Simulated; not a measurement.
# Al2V4O8, a composed functional: a self-consistent calculation at fixed positions

Program: an electronic-structure code (development build), plane waves with its own PAW datasets. The cell is strained, with displaced atoms. It was generated, and needn't be a real material.

## Input

Lengths are in Å, energies in eV and positions fractional. Keys for the starting density, mixing and convergence are left out.

```yaml
crystal:
  lattice:
    - [0.061647, 4.094443, 4.112915]
    - [4.173204, 0.030106, 4.144457]
    - [4.14318, 4.095961, 0.06013]
  atoms:
    - { symbol: Al, position: [0.978668, 0.038851, 0.98228] }
    - { symbol: Al, position: [0.283632, 0.207617, 0.280629] }
    - { symbol: V, position: [0.678847, 0.613772, 0.617768] }
    - { symbol: V, position: [0.14432, 0.580748, 0.629917] }
    - { symbol: V, position: [0.624287, 0.616647, 0.098784] }
    - { symbol: V, position: [0.585378, 0.122429, 0.644977] }
    - { symbol: O, position: [0.364013, 0.395986, 0.376768] }
    - { symbol: O, position: [0.368953, 0.865525, 0.87954] }
    - { symbol: O, position: [0.370511, 0.364518, 0.870684] }
    - { symbol: O, position: [0.849315, 0.400416, 0.856677] }
    - { symbol: O, position: [0.895203, 0.371196, 0.368035] }
    - { symbol: O, position: [0.866295, 0.880534, 0.898726] }
    - { symbol: O, position: [0.386045, 0.887136, 0.378232] }
    - { symbol: O, position: [0.919128, 0.846898, 0.368214] }
kpoints:
  mp_grid: { grid: [4, 4, 4], shift: [0.0, 0.5, 0.0] }
magnetization:
  spin_polarized: false
scf:
  occupations: { method: fermi_dirac, width: 0.0487 }
  lower_state_search: "off"
hamiltonian:
  pseudopotentials: { kind: paw }
  xc: { exchange: { rpbe: 0.6, b88: 0.4 }, correlation: pbe }
basis:
  ecutwfc: 420
```

## Result

- Free energy: -17309.8850 eV per cell, -1236.4204 eV per atom (its zero depends on the PAW datasets)
- Energy extrapolated to zero smearing: -17309.8393 eV per cell
- Valence electrons: 106
- k-points at the start of the run: 32
- Spin: not polarised

Electrons near each atom are the smooth valence density's integral over a sphere (radii in Å: Al 1.40, V 1.40, O 0.95). The spheres may overlap, only waves up to 11 Å⁻¹ are summed, and the values aren't ionic charges.

| Atom | Electrons |
|---|---|
| Al 1 | 4.22 |
| Al 2 | 4.75 |
| V 3 | 13.46 |
| V 4 | 13.26 |
| V 5 | 12.94 |
| V 6 | 12.80 |
| O 7 | 5.93 |
| O 8 | 5.83 |
| O 9 | 5.80 |
| O 10 | 6.07 |
| O 11 | 5.74 |
| O 12 | 5.78 |
| O 13 | 5.89 |
| O 14 | 5.80 |

Long-wave Fourier components of the smooth valence density, as the integral over the cell of the density times exp(-iG·r), in electrons:

| h k l | d, Å | Re | Im |
|---|---|---|---|
| 1 1 1 | 4.795 | -6.91 | -17.6 |
| 0 1 0 | 4.748 | -16.8 | 11.4 |
| 0 0 1 | 4.702 | -11.5 | 15.3 |
| 1 0 0 | 4.700 | -12.7 | 11.6 |
| 0 1 1 | 4.127 | 4.54 | -0.07 |
| 1 1 0 | 4.098 | -6.88 | -0.17 |
| 1 0 1 | 4.080 | -3.85 | 0.81 |
| 1 2 1 | 2.941 | 0.02 | 10.3 |
| 1 1 2 | 2.912 | 1.59 | 0.53 |
| 2 1 1 | 2.901 | 0.75 | 9.35 |
| 1 -1 0 | 2.890 | 0.52 | -3.91 |
| 0 1 -1 | 2.881 | 0.45 | 3.57 |
| 1 0 -1 | 2.876 | 0.00 | 5.11 |
| 1 2 2 | 2.506 | 10.4 | -10.7 |

This state isn't known to be the ground state.
